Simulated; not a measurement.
# Hg2, a composed functional: a self-consistent calculation at fixed positions

Program: an electronic-structure code (development build), plane waves with its own PAW datasets. The system is an isolated atom, molecule or cluster in a periodic box.

## Input

Lengths are in Å, energies in eV and positions fractional. Keys for the starting density, mixing and convergence are left out.

```yaml
crystal:
  lattice:
    - [12.088145, 0.0, 0.0]
    - [0.0, 12.112803, 0.0]
    - [0.0, 0.0, 11.373417]
  atoms:
    - { symbol: Hg, position: [0.583233, 0.53748, 0.724046] }
    - { symbol: Hg, position: [0.395885, 0.505381, 0.87311] }
kpoints:
  mp_grid: { grid: [1, 1, 1], shift: [0.0, 0.0, 0.0] }
magnetization:
  spin_polarized: false
scf:
  occupations: { method: fermi_dirac }
  lower_state_search: "off"
hamiltonian:
  pseudopotentials: { kind: paw }
  xc: { exchange: r2scan, correlation: pbe }
basis:
  ecutwfc: 500
```

## Result

- Free energy: -27650.6274 eV per cell, -13825.3137 eV per atom (its zero depends on the PAW datasets)
- Energy extrapolated to zero smearing: -27650.6274 eV per cell
- Valence electrons: 40
- k-points at the start of the run: 1
- Spin: not polarised

Electrons near each atom are the smooth valence density's integral over a sphere (radii in Å: Hg 1.40). The spheres may overlap, only waves up to 11 Å⁻¹ are summed, and the values aren't ionic charges.

| Atom | Electrons |
|---|---|
| Hg 1 | 18.54 |
| Hg 2 | 18.54 |

Long-wave Fourier components of the smooth valence density, as its integral over the cell times exp(-iG·r), in electrons:

| h k l | d, Å | Re | Im |
|---|---|---|---|
| 0 1 0 | 12.113 | -38.2 | 5.18 |
| 1 0 0 | 12.088 | -32.1 | -2.11 |
| 0 0 1 | 11.373 | 10.3 | 32.8 |
| 1 1 0 | 8.556 | 28.9 | -2.00 |
| 1 -1 0 | 8.556 | 32.5 | 6.59 |
| 0 1 1 | 8.291 | -14.8 | -31.5 |
| 0 1 -1 | 8.291 | -5.34 | 31.0 |
| 1 0 1 | 8.283 | -8.81 | -36.0 |
| 1 0 -1 | 8.283 | -6.63 | 17.0 |
| 1 1 1 | 6.838 | 12.9 | 32.9 |
| 1 1 -1 | 6.838 | 3.38 | -14.1 |
| 1 -1 1 | 6.838 | 3.80 | 36.0 |
| 1 -1 -1 | 6.838 | 10.1 | -18.2 |
| 0 2 0 | 6.056 | 33.3 | -9.20 |

This state isn't known to be the ground state.
